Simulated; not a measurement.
# Nb4Sb2Zn2, PBE0: a self-consistent calculation at fixed positions

Program: an electronic-structure code (development build), plane waves with its own PAW datasets. The cell is a known structure type with other elements put in, at an estimated volume. It was generated, and needn't be a real material.

## Input

Lengths are in Å, energies in eV and positions fractional. Keys for the starting density, mixing and convergence are left out.

```yaml
crystal:
  lattice:
    - [0.0, 5.721687, 0.0]
    - [5.721687, 0.0, 0.0]
    - [2.860843, 2.860843, -5.625821]
  atoms:
    - { symbol: Nb, position: [0.375, 0.389, 0.75] }
    - { symbol: Nb, position: [0.611, 0.125, 0.25] }
    - { symbol: Nb, position: [0.875, 0.861, 0.75] }
    - { symbol: Nb, position: [0.139, 0.625, 0.25] }
    - { symbol: Sb, position: [0.5, 0.5, 0.0] }
    - { symbol: Sb, position: [0.25, 0.75, 0.5] }
    - { symbol: Zn, position: [0.0, 0.0, 0.0] }
    - { symbol: Zn, position: [0.75, 0.25, 0.5] }
kpoints:
  mp_grid: { grid: [2, 2, 2], shift: [0, 0, 0] }
magnetization:
  spin_polarized: false
scf:
  occupations: { method: fermi_dirac, width: 0.1455 }
hamiltonian:
  pseudopotentials: { kind: paw }
  xc: pbe0
basis:
  ecutwfc: 420
```

## Result

The hybrid ran on the mesh above. Its free energy and density were then corrected to a 4×4×3 mesh, by adding the change that a PBE run showed between the two meshes.

- Free energy: -37813.8749 eV per cell, -4726.7344 eV per atom (its zero depends on the PAW datasets)
- Valence electrons: 106
- k-points at the start of the run: 4
- Spin: not polarised

Electrons near each atom are the smooth valence density's integral over a sphere (radii in Å: Nb 1.40, Sb 1.40, Zn 1.40). The spheres may overlap, only waves up to 11 Å⁻¹ are summed, and the values aren't ionic charges.

| Atom | Electrons |
|---|---|
| Nb 1 | 11.49 |
| Nb 2 | 11.49 |
| Nb 3 | 11.49 |
| Nb 4 | 11.49 |
| Sb 5 | 13.97 |
| Sb 6 | 13.97 |
| Zn 7 | 11.64 |
| Zn 8 | 11.64 |

Long-wave Fourier components of the smooth valence density, as its integral over the cell times exp(-iG·r), in electrons:

| h k l | d, Å | Re | Im |
|---|---|---|---|
| 0 1 0 | 5.100 | -3.02 | 3.02 |
| 0 1 1 | 5.100 | -3.02 | -3.02 |
| 1 0 0 | 5.100 | -3.02 | -3.02 |
| 1 0 1 | 5.100 | -3.02 | 3.02 |
| 1 1 0 | 3.285 | 36.7 | 29.3 |
| 1 1 2 | 3.285 | 36.7 | -29.3 |
| 1 -1 1 | 3.285 | 36.7 | 29.3 |
| 1 -1 -1 | 3.285 | 36.7 | -29.3 |
| 0 1 -1 | 3.137 | 0.31 | 0.31 |
| 1 0 -1 | 3.137 | 0.31 | -0.31 |
| 0 1 2 | 3.137 | 0.31 | -0.31 |
| 1 0 2 | 3.137 | 0.31 | 0.31 |
| 0 2 1 | 2.861 | 8.35 | 0.00 |
| 2 0 1 | 2.861 | 8.35 | 0.00 |

This state isn't known to be the ground state.
